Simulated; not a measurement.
# Ca2Te2, PBE with spin-orbit coupling: a self-consistent calculation at fixed positions

Program: an electronic-structure code (development build), plane waves with its own PAW datasets. The cell is strained, with displaced atoms. It was generated, and needn't be a real material.

## Input

Lengths are in Å, energies in eV and positions fractional. Keys for the starting density, mixing and convergence are left out.

```yaml
crystal:
  lattice:
    - [-3.249515, -0.05601, 3.2506]
    - [3.19004, 0.030032, 3.191125]
    - [0.086042, 6.412624, -0.025979]
  atoms:
    - { symbol: Ca, position: [0.967273, 0.010462, 0.004827] }
    - { symbol: Ca, position: [0.522206, 0.4912, 0.502526] }
    - { symbol: Te, position: [0.034324, 0.020767, 0.483786] }
    - { symbol: Te, position: [0.538308, 0.501845, 0.007718] }
kpoints:
  mp_grid: { grid: [4, 4, 3], shift: [0.5, 0.5, 0.5] }
magnetization:
  noncollinear: true
  spin_orbit: true
scf:
  occupations: { method: fermi_dirac }
hamiltonian:
  pseudopotentials: { kind: paw_fr }
  xc: pbe
basis:
  ecutwfc: 420
```

## Result

- Free energy: -17605.5475 eV per cell, -4401.3869 eV per atom (its zero depends on the PAW datasets)
- Energy extrapolated to zero smearing: -17605.5475 eV per cell
- Valence electrons: 52
- k-points at the start of the run: 24
- Spin: spinor wavefunctions, with every site's spin moment under 0.01 μB

Electrons near each atom are the smooth valence density's integral over a sphere (radii in Å: Ca 1.40, Te 1.40). The spheres may overlap, only waves up to 11 Å⁻¹ are summed, and the values aren't ionic charges.

| Atom | Electrons |
|---|---|
| Ca 1 | 8.40 |
| Ca 2 | 8.37 |
| Te 3 | 14.23 |
| Te 4 | 14.25 |

Long-wave Fourier components of the smooth valence density, as the integral over the cell of the density times exp(-iG·r), in electrons:

| h k l | d, Å | Re | Im |
|---|---|---|---|
| 0 0 1 | 6.411 | 0.06 | -2.25 |
| 1 0 0 | 4.595 | 0.00 | 2.86 |
| 0 1 0 | 4.512 | -0.11 | -2.38 |
| 1 0 -1 | 3.779 | -8.88 | 6.46 |
| 0 1 1 | 3.713 | -9.30 | 0.62 |
| 1 0 1 | 3.692 | -8.88 | 4.59 |
| 0 1 -1 | 3.667 | -8.90 | 2.39 |
| 1 1 0 | 3.220 | 30.8 | -5.57 |
| 1 -1 0 | 3.219 | 31.2 | -2.69 |
| 0 0 2 | 3.205 | 31.4 | 0.51 |
| 1 -1 -1 | 2.908 | -0.15 | 2.65 |
| 1 1 -1 | 2.887 | 0.65 | 3.38 |
| 1 1 1 | 2.869 | -0.14 | 0.62 |
| 1 -1 1 | 2.846 | -0.38 | -0.22 |

This state isn't known to be the ground state.
